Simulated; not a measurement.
# Ge2Lu2Pt2, PBE: a self-consistent calculation at fixed positions

Program: an electronic-structure code (development build), plane waves with its own PAW datasets. The cell is a known structure type with other elements put in, at an estimated volume. It was generated, and needn't be a real material.

## Input

Lengths are in Å, energies in eV and positions fractional. Keys for the starting density, mixing and convergence are left out.

```yaml
crystal:
  lattice:
    - [4.326041, 0.0, 0.0]
    - [-2.16302, 3.746465, 0.0]
    - [0.0, 0.0, 7.030175]
  atoms:
    - { symbol: Ge, position: [0.3333, 0.6667, 0.2886] }
    - { symbol: Ge, position: [0.6666, 0.3333, 0.7886] }
    - { symbol: Lu, position: [0.0, 0.0, 0.9941] }
    - { symbol: Lu, position: [0.0, 0.0, 0.4941] }
    - { symbol: Pt, position: [0.3333, 0.6667, 0.7] }
    - { symbol: Pt, position: [0.6666, 0.3333, 0.2] }
kpoints:
  mp_grid: { grid: [5, 5, 3], shift: [0.0, 0.0, 0.0] }
magnetization:
  spin_polarized: false
scf:
  occupations: { method: fermi_dirac, width: 0.0168 }
  lower_state_search: "off"
hamiltonian:
  pseudopotentials: { kind: paw }
  xc: pbe
basis:
  ecutwfc: 420
```

## Result

- Free energy: -63106.8959 eV per cell, -10517.8160 eV per atom (its zero depends on the PAW datasets)
- Energy extrapolated to zero smearing: -63106.8931 eV per cell
- Valence electrons: 114
- k-points at the start of the run: 24
- Spin: not polarised

Electrons near each atom are the smooth valence density's integral over a sphere (radii in Å: Ge 1.40, Lu 1.40, Pt 1.40). The spheres may overlap, only waves up to 11 Å⁻¹ are summed, and the values aren't ionic charges.

| Atom | Electrons |
|---|---|
| Ge 1 | 13.17 |
| Ge 2 | 13.17 |
| Lu 3 | 22.92 |
| Lu 4 | 22.92 |
| Pt 5 | 17.14 |
| Pt 6 | 17.14 |

Long-wave Fourier components of the smooth valence density, as the integral over the cell of the density times exp(-iG·r), in electrons:

| h k l | d, Å | Re | Im |
|---|---|---|---|
| 0 1 0 | 3.747 | 14.7 | 0.00 |
| 1 0 0 | 3.747 | 14.7 | -0.01 |
| 1 -1 0 | 3.747 | 14.7 | -0.01 |
| 0 0 2 | 3.515 | -1.33 | -1.99 |
| 0 1 1 | 3.306 | -2.34 | -10.6 |
| 0 1 -1 | 3.306 | 2.34 | -10.6 |
| 1 0 1 | 3.306 | 2.34 | 10.6 |
| 1 0 -1 | 3.306 | -2.35 | 10.6 |
| 1 -1 1 | 3.306 | -2.34 | -10.6 |
| 1 -1 -1 | 3.306 | 2.35 | -10.6 |
| 0 1 2 | 2.563 | 46.0 | 3.57 |
| 0 1 -2 | 2.563 | 46.0 | -3.57 |
| 1 0 2 | 2.563 | 46.1 | 3.57 |
| 1 0 -2 | 2.563 | 46.1 | -3.56 |

This state isn't known to be the ground state.
